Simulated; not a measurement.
# LiAs, PBE0: a self-consistent calculation at fixed positions

Program: an electronic-structure code (development build), plane waves with its own PAW datasets. The cell is a known structure type with other elements put in, at an estimated volume. It was generated, and needn't be a real material.

## Input

Lengths are in Å, energies in eV and positions fractional. Keys for the starting density, mixing and convergence are left out.

```yaml
crystal:
  lattice:
    - [0.0, 2.442971, 2.442971]
    - [2.442971, 0.0, 2.442971]
    - [2.442971, 2.442971, 0.0]
  atoms:
    - { symbol: Li, position: [0.0, 0.0, 0.0] }
    - { symbol: As, position: [0.5, 0.5, 0.5] }
kpoints:
  mp_grid: { grid: [4, 4, 4], shift: [0, 0, 0] }
magnetization:
  spin_polarized: false
scf:
  occupations: { method: fermi_dirac, width: 0.0344 }
hamiltonian:
  pseudopotentials: { kind: paw }
  xc: pbe0
basis:
  ecutwfc: 420
```

## Result

The hybrid ran on the mesh above. Its free energy and density were then corrected to a 6×6×6 mesh, by adding the change that a PBE run showed between the two meshes.

- Free energy: -5061.5289 eV per cell, -2530.7645 eV per atom (its zero depends on the PAW datasets)
- Valence electrons: 18
- k-points at the start of the run: 8
- Spin: not polarised

Electrons near each atom are the smooth valence density's integral over a sphere (radii in Å: Li 1.40, As 1.40). The spheres may overlap, only waves up to 11 Å⁻¹ are summed, and the values aren't ionic charges.

| Atom | Electrons |
|---|---|
| Li 1 | 3.42 |
| As 2 | 13.88 |

Long-wave Fourier components of the smooth valence density, as its integral over the cell times exp(-iG·r), in electrons:

| h k l | d, Å | Re | Im |
|---|---|---|---|
| 0 0 1 | 2.821 | -7.77 | 0.00 |
| 0 1 0 | 2.821 | -7.77 | 0.00 |
| 1 0 0 | 2.821 | -7.77 | 0.00 |
| 1 1 1 | 2.821 | -7.77 | 0.00 |
| 0 1 1 | 2.443 | 10.2 | 0.00 |
| 1 0 1 | 2.443 | 10.2 | 0.00 |
| 1 1 0 | 2.443 | 10.2 | 0.00 |
| 0 1 -1 | 1.727 | 7.46 | 0.00 |
| 1 0 -1 | 1.727 | 7.46 | 0.00 |
| 1 1 2 | 1.727 | 7.46 | 0.00 |
| 1 -1 0 | 1.727 | 7.46 | 0.00 |
| 1 2 1 | 1.727 | 7.46 | 0.00 |
| 2 1 1 | 1.727 | 7.46 | 0.00 |
| 0 1 2 | 1.473 | -3.77 | 0.00 |

A later search on this cell and these settings reached a state 27 meV per atom lower, so the state above isn't the ground state.
